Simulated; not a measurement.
# NiCr2S4, r2SCAN: a self-consistent calculation at fixed positions

Program: an electronic-structure code (development build), plane waves with its own PAW datasets. The cell matches entry 1008079 of the Crystallography Open Database, at 0.995 times its volume per atom.

## Input

Lengths are in Å, energies in eV and positions fractional. Keys for the starting density, mixing and convergence are left out.

```yaml
crystal:
  lattice:
    - [-3.06732555, 1.7073591, 5.56045924]
    - [2.86350082, -1.7073591, 5.56045924]
    - [3.06732555, 1.7073591, -5.56045924]
  atoms:
    - { symbol: Ni, position: [0.5, 0.5, 0.0] }
    - { symbol: Cr, position: [0.242, 0.2513, 0.0093] }
    - { symbol: Cr, position: [0.758, 0.7487, 0.9907] }
    - { symbol: S, position: [0.87, 0.218, 0.348] }
    - { symbol: S, position: [0.13, 0.782, 0.652] }
    - { symbol: S, position: [0.381, 0.704, 0.323] }
    - { symbol: S, position: [0.619, 0.296, 0.677] }
kpoints:
  mp_grid: { grid: [6, 4, 6], shift: [0.5, 0.0, 0.5] }
magnetization:
  spin_polarized: true
scf:
  occupations: { method: fermi_dirac }
hamiltonian:
  pseudopotentials: { kind: paw }
  xc: r2scan
basis:
  ecutwfc: 500
```

## Result

- Free energy: -16240.0228 eV per cell, -2320.0033 eV per atom (its zero depends on the PAW datasets)
- Energy extrapolated to zero smearing: -16240.0113 eV per cell
- Valence electrons: 70
- k-points at the start of the run: 72 (the crystal's symmetry wasn't imposed)
- Spin: collinear
- Total spin moment of the cell: about 4.0 μB

Electrons near each atom are the smooth valence density's integral over a sphere (radii in Å: Ni 1.38, Cr 1.40, S 1.32). The spheres may overlap, only waves up to 11 Å⁻¹ are summed, and the values aren't ionic charges. The spin moments are the program's own, from other spheres that don't overlap.

| Atom | Electrons | Spin moment, μB |
|---|---|---|
| Ni 1 | 17.64 | -1.28 |
| Cr 2 | 13.39 | 2.69 |
| Cr 3 | 13.39 | 2.69 |
| S 4 | 5.52 | -0.14 |
| S 5 | 5.52 | -0.14 |
| S 6 | 5.47 | -0.14 |
| S 7 | 5.47 | -0.14 |

Long-wave Fourier components of the smooth valence density, as its integral over the cell times exp(-iG·r), in electrons:

| h k l | d, Å | Re | Im |
|---|---|---|---|
| 1 1 -1 | 5.561 | -7.73 | 0.00 |
| 1 0 -1 | 5.273 | -14.0 | 0.00 |
| 0 1 0 | 5.193 | -17.1 | 0.00 |
| 0 1 -1 | 3.264 | -13.3 | 0.00 |
| 1 0 0 | 3.264 | -13.3 | 0.00 |
| 2 1 -2 | 3.170 | -15.8 | 0.00 |
| 1 2 -1 | 3.118 | -15.5 | 0.00 |
| 1 -1 -1 | 2.965 | 27.0 | 0.00 |
| 0 0 1 | 2.959 | 26.7 | 0.00 |
| 1 -1 0 | 2.959 | 26.7 | 0.00 |
| 2 2 -2 | 2.780 | 21.4 | 0.00 |
| 2 0 -2 | 2.636 | 3.00 | 0.00 |
| 1 1 -2 | 2.622 | -11.0 | 0.00 |
| 2 0 -1 | 2.622 | -11.0 | 0.00 |

This state isn't known to be the ground state.
